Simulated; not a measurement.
# Eu4Ni4Ge4, PBE: a self-consistent calculation at fixed positions

Program: an electronic-structure code (development build), plane waves with its own PAW datasets. The cell is a known structure type with other elements put in, then strained and with its atoms displaced. It was generated, and needn't be a real material.

## Input

Lengths are in Å, energies in eV and positions fractional. Keys for the starting density, mixing and convergence are left out.

```yaml
crystal:
  lattice:
    - [5.994055, -0.006213, -0.108123]
    - [-0.006168, 5.862178, 0.034168]
    - [-2.518957, 0.041556, 6.970097]
  atoms:
    - { symbol: Eu, position: [0.318577, 0.139908, 0.112767] }
    - { symbol: Eu, position: [0.192051, 0.644665, 0.398177] }
    - { symbol: Eu, position: [0.695775, 0.869286, 0.896641] }
    - { symbol: Eu, position: [0.82318, 0.378628, 0.607637] }
    - { symbol: Ni, position: [0.908438, 0.100201, 0.293782] }
    - { symbol: Ni, position: [0.563489, 0.603105, 0.173654] }
    - { symbol: Ni, position: [0.077531, 0.902367, 0.7023] }
    - { symbol: Ni, position: [0.427179, 0.388255, 0.81358] }
    - { symbol: Ge, position: [0.324569, 0.149953, 0.559621] }
    - { symbol: Ge, position: [0.185464, 0.617985, 0.952608] }
    - { symbol: Ge, position: [0.680265, 0.879356, 0.433694] }
    - { symbol: Ge, position: [0.823659, 0.359091, 0.045586] }
kpoints:
  mp_grid: { grid: [3, 3, 3], shift: [0.0, 0.5, 0.5] }
magnetization:
  spin_polarized: false
scf:
  occupations: { method: fermi_dirac }
  lower_state_search: "off"
hamiltonian:
  pseudopotentials: { kind: paw }
  xc: pbe
basis:
  ecutwfc: 420
```

## Result

- Free energy: -75585.5283 eV per cell, -6298.7940 eV per atom (its zero depends on the PAW datasets)
- Energy extrapolated to zero smearing: -75583.7983 eV per cell
- Valence electrons: 196
- k-points at the start of the run: 14
- Spin: not polarised

Electrons near each atom are the smooth valence density's integral over a sphere (radii in Å: Eu 1.40, Ni 1.38, Ge 1.40). The spheres may overlap, only waves up to 11 Å⁻¹ are summed, and the values aren't ionic charges.

| Atom | Electrons |
|---|---|
| Eu 1 | 14.78 |
| Eu 2 | 14.77 |
| Eu 3 | 14.78 |
| Eu 4 | 14.77 |
| Ni 5 | 17.66 |
| Ni 6 | 17.65 |
| Ni 7 | 17.57 |
| Ni 8 | 17.71 |
| Ge 9 | 13.07 |
| Ge 10 | 13.13 |
| Ge 11 | 13.05 |
| Ge 12 | 13.11 |

Long-wave Fourier components of the smooth valence density, as its integral over the cell times exp(-iG·r), in electrons:

| h k l | d, Å | Re | Im |
|---|---|---|---|
| 0 0 1 | 6.923 | 5.34 | -0.15 |
| 0 1 0 | 5.862 | 0.14 | -2.85 |
| 1 0 0 | 5.601 | -1.34 | 0.17 |
| 1 0 -1 | 5.396 | -29.4 | -1.00 |
| 0 1 1 | 4.499 | -19.1 | -3.04 |
| 0 1 -1 | 4.449 | -22.1 | 1.74 |
| 1 1 0 | 4.053 | 18.3 | 5.07 |
| 1 -1 0 | 4.045 | 17.7 | 2.79 |
| 1 -1 -1 | 3.984 | -23.5 | 0.50 |
| 1 1 -1 | 3.956 | 22.4 | 1.34 |
| 1 0 1 | 3.749 | -2.27 | 3.00 |
| 1 0 -2 | 3.568 | -0.80 | -0.47 |
| 0 0 2 | 3.462 | -0.79 | -1.73 |
| 1 1 1 | 3.169 | -20.2 | -2.50 |

This state isn't known to be the ground state.
